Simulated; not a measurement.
# Fe4Cr6, BLYP: a self-consistent calculation at fixed positions

Program: an electronic-structure code (development build), plane waves with its own PAW datasets. The cell is a known structure type with other elements put in, at an estimated volume. It was generated, and needn't be a real material.

## Input

Lengths are in Å, energies in eV and positions fractional. Keys for the starting density, mixing and convergence are left out.

```yaml
crystal:
  lattice:
    - [0.0, 5.50643652, 0.0]
    - [3.79657531, 0.0, -4.54463791]
    - [-1.44710474, 2.75321826, -4.54463791]
  atoms:
    - { symbol: Fe, position: [0.85575, 0.56725, 0.2885] }
    - { symbol: Fe, position: [0.64425, 0.93275, 0.7115] }
    - { symbol: Fe, position: [0.14425, 0.43275, 0.7115] }
    - { symbol: Fe, position: [0.35575, 0.06725, 0.2885] }
    - { symbol: Cr, position: [0.063, 0.25, 0.5] }
    - { symbol: Cr, position: [0.937, 0.75, 0.5] }
    - { symbol: Cr, position: [0.445, 0.249, 0.8] }
    - { symbol: Cr, position: [0.745, 0.251, 0.2] }
    - { symbol: Cr, position: [0.555, 0.751, 0.2] }
    - { symbol: Cr, position: [0.255, 0.749, 0.8] }
kpoints:
  mp_grid: { grid: [4, 4, 5], shift: [0.0, 0.0, 0.0] }
magnetization:
  spin_polarized: false
scf:
  occupations: { method: tetrahedron }
  lower_state_search: "off"
hamiltonian:
  pseudopotentials: { kind: paw }
  xc: blyp
basis:
  ecutwfc: 420
```

## Result

- Free energy: -38251.0877 eV per cell, -3825.1088 eV per atom (its zero depends on the PAW datasets)
- Valence electrons: 148
- k-points at the start of the run: 42
- Spin: not polarised

Electrons near each atom are the smooth valence density's integral over a sphere (radii in Å: Fe 1.40, Cr 1.40). The spheres may overlap, only waves up to 11 Å⁻¹ are summed, and the values aren't ionic charges.

| Atom | Electrons |
|---|---|
| Fe 1 | 16.84 |
| Fe 2 | 16.85 |
| Fe 3 | 16.84 |
| Fe 4 | 16.85 |
| Cr 5 | 13.93 |
| Cr 6 | 13.93 |
| Cr 7 | 13.92 |
| Cr 8 | 13.92 |
| Cr 9 | 13.92 |
| Cr 10 | 13.92 |

Long-wave Fourier components of the smooth valence density, as its integral over the cell times exp(-iG·r), in electrons:

| h k l | d, Å | Re | Im |
|---|---|---|---|
| 1 0 0 | 4.545 | -1.16 | 0.00 |
| 1 0 1 | 4.545 | 1.16 | 0.00 |
| 0 0 1 | 4.024 | -21.1 | 0.00 |
| 1 1 1 | 4.023 | -18.8 | 0.00 |
| 1 -1 0 | 4.023 | -18.8 | 0.00 |
| 1 1 0 | 2.947 | -35.4 | 0.00 |
| 1 -1 1 | 2.947 | -35.4 | 0.00 |
| 0 2 1 | 2.946 | -32.8 | 0.00 |
| 1 1 2 | 2.753 | 18.1 | 0.00 |
| 1 -1 -1 | 2.753 | 18.1 | 0.00 |
| 2 0 1 | 2.753 | 18.3 | 0.00 |
| 1 2 1 | 2.538 | -1.10 | 0.00 |
| 1 -2 0 | 2.538 | 1.09 | 0.00 |
| 0 2 0 | 2.498 | -22.1 | 0.00 |

This state isn't known to be the ground state.
